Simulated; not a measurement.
# In8Au2, PBE with spin-orbit coupling: a self-consistent calculation at fixed positions

Program: an electronic-structure code (development build), plane waves with its own PAW datasets. The cell is a known structure type with other elements put in, then strained and with its atoms displaced. It was generated, and needn't be a real material.

## Input

Lengths are in Å, energies in eV and positions fractional. Keys for the starting density, mixing and convergence are left out.

```yaml
crystal:
  lattice:
    - [-6.647993, -0.012852, -0.002432]
    - [-0.012859, -6.684524, -0.005176]
    - [0.008616, 3.346911, 6.020124]
  atoms:
    - { symbol: In, position: [0.81363, 0.793243, 0.217376] }
    - { symbol: In, position: [0.178931, 0.478108, 0.216163] }
    - { symbol: In, position: [0.676566, 0.276906, 0.251991] }
    - { symbol: In, position: [0.319976, 0.993448, 0.261879] }
    - { symbol: Au, position: [0.03956, 0.997946, 0.006055] }
    - { symbol: Au, position: [0.511265, 0.501931, 0.024092] }
    - { symbol: In, position: [0.662316, 0.663827, 0.703435] }
    - { symbol: In, position: [0.37879, 0.052547, 0.73062] }
    - { symbol: In, position: [0.850114, 0.176411, 0.740249] }
    - { symbol: In, position: [0.17707, 0.543336, 0.731613] }
kpoints:
  mp_grid: { grid: [3, 3, 3], shift: [0.5, 0.5, 0.0] }
magnetization:
  noncollinear: true
  spin_orbit: true
scf:
  occupations: { method: fermi_dirac }
hamiltonian:
  pseudopotentials: { kind: paw_fr }
  xc: pbe
basis:
  ecutwfc: 420
```

## Result

- Free energy: -71172.1907 eV per cell, -7117.2191 eV per atom (its zero depends on the PAW datasets)
- Energy extrapolated to zero smearing: -71172.1129 eV per cell
- Valence electrons: 142
- k-points at the start of the run: 14
- Spin: spinor wavefunctions, with every site's spin moment under 0.01 μB

Electrons near each atom are the smooth valence density's integral over a sphere (radii in Å: In 1.40, Au 1.40). The spheres may overlap, only waves up to 11 Å⁻¹ are summed, and the values aren't ionic charges.

| Atom | Electrons |
|---|---|
| In 1 | 11.42 |
| In 2 | 11.41 |
| In 3 | 11.39 |
| In 4 | 11.44 |
| Au 5 | 17.89 |
| Au 6 | 17.92 |
| In 7 | 11.35 |
| In 8 | 11.38 |
| In 9 | 11.34 |
| In 10 | 11.34 |

Long-wave Fourier components of the smooth valence density, as its integral over the cell times exp(-iG·r), in electrons:

| h k l | d, Å | Re | Im |
|---|---|---|---|
| 1 0 0 | 6.648 | -3.52 | -2.05 |
| 0 0 1 | 6.018 | 30.3 | -3.30 |
| 0 1 -1 | 5.848 | -0.97 | 0.52 |
| 0 1 0 | 5.840 | 0.26 | -1.90 |
| 1 0 -1 | 4.463 | 3.57 | -3.67 |
| 1 0 1 | 4.460 | 2.97 | -2.73 |
| 1 1 -1 | 4.399 | 17.0 | 1.77 |
| 1 1 0 | 4.394 | 16.5 | -1.50 |
| 1 -1 1 | 4.383 | 15.7 | -5.76 |
| 1 -1 0 | 4.381 | 18.0 | -3.76 |
| 0 1 -2 | 3.442 | -6.66 | -4.74 |
| 0 1 1 | 3.437 | -0.81 | 0.17 |
| 0 2 -1 | 3.342 | -7.48 | 3.77 |
| 2 0 0 | 3.324 | -7.98 | -6.43 |

This state isn't known to be the ground state.
